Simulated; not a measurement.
# BrFC7H4, r2SCAN: a self-consistent calculation at fixed positions

Program: an electronic-structure code (development build), plane waves with its own PAW datasets. The cell is a known structure type with other elements put in, then strained and with its atoms displaced. It was generated, and needn't be a real material.

## Input

Lengths are in Å, energies in eV and positions fractional. Keys for the starting density, mixing and convergence are left out.

```yaml
crystal:
  lattice:
    - [4.819571, 4.272444, 0.111143]
    - [4.814298, -4.266572, 0.011421]
    - [-0.031656, -0.048164, -4.106669]
  atoms:
    - { symbol: Br, position: [0.099826, 0.094018, 0.017107] }
    - { symbol: F, position: [0.773886, 0.760548, 0.819336] }
    - { symbol: C, position: [0.271105, 0.266416, 0.218764] }
    - { symbol: C, position: [0.474166, 0.201891, 0.247473] }
    - { symbol: C, position: [0.197865, 0.465931, 0.304986] }
    - { symbol: H, position: [0.541948, 0.056442, 0.202716] }
    - { symbol: H, position: [0.046742, 0.519743, 0.201631] }
    - { symbol: C, position: [0.59764, 0.318241, 0.435725] }
    - { symbol: C, position: [0.309623, 0.617094, 0.428759] }
    - { symbol: H, position: [0.772755, 0.274876, 0.505891] }
    - { symbol: H, position: [0.271272, 0.765667, 0.51716] }
    - { symbol: C, position: [0.549443, 0.538899, 0.535009] }
    - { symbol: C, position: [0.656651, 0.656651, 0.733654] }
kpoints:
  mp_grid: { grid: [3, 3, 5], shift: [0.0, 0.5, 0.0] }
magnetization:
  spin_polarized: false
scf:
  occupations: { method: gaussian, width: 0.1187 }
  lower_state_search: "off"
hamiltonian:
  pseudopotentials: { kind: paw }
  xc: r2scan
basis:
  ecutwfc: 500
```

## Result

- Free energy: -5419.1158 eV per cell, -416.8551 eV per atom (its zero depends on the PAW datasets)
- Energy extrapolated to zero smearing: -5419.0914 eV per cell
- Valence electrons: 46
- k-points at the start of the run: 23
- Spin: not polarised

Electrons near each atom are the smooth valence density's integral over a sphere (radii in Å: Br 1.40, F 0.96, C 1.06, H 0.66). The spheres may overlap, only waves up to 11 Å⁻¹ are summed, and the values aren't ionic charges.

| Atom | Electrons |
|---|---|
| Br 1 | 6.32 |
| F 2 | 7.11 |
| C 3 | 4.82 |
| C 4 | 4.95 |
| C 5 | 4.82 |
| H 6 | 0.99 |
| H 7 | 0.90 |
| C 8 | 4.52 |
| C 9 | 4.48 |
| H 10 | 0.80 |
| H 11 | 0.95 |
| C 12 | 4.54 |
| C 13 | 5.77 |

Long-wave Fourier components of the smooth valence density, as its integral over the cell times exp(-iG·r), in electrons:

| h k l | d, Å | Re | Im |
|---|---|---|---|
| 1 0 0 | 6.392 | -6.70 | -1.78 |
| 0 1 0 | 6.386 | -7.14 | -1.76 |
| 1 1 0 | 4.816 | -2.94 | 1.98 |
| 1 -1 0 | 4.269 | 13.9 | -1.02 |
| 0 0 1 | 4.105 | -3.15 | -4.16 |
| 1 0 -1 | 3.504 | 21.5 | -1.52 |
| 0 1 1 | 3.459 | -4.12 | 1.13 |
| 0 1 -1 | 3.447 | 22.6 | -1.43 |
| 1 0 1 | 3.406 | -5.04 | 2.37 |
| 2 0 0 | 3.196 | -6.26 | -6.21 |
| 0 2 0 | 3.193 | -6.67 | -6.48 |
| 1 1 -1 | 3.156 | -15.8 | -1.77 |
| 1 1 1 | 3.093 | -1.20 | -4.37 |
| 2 1 0 | 3.006 | -0.42 | -5.50 |

This state isn't known to be the ground state.
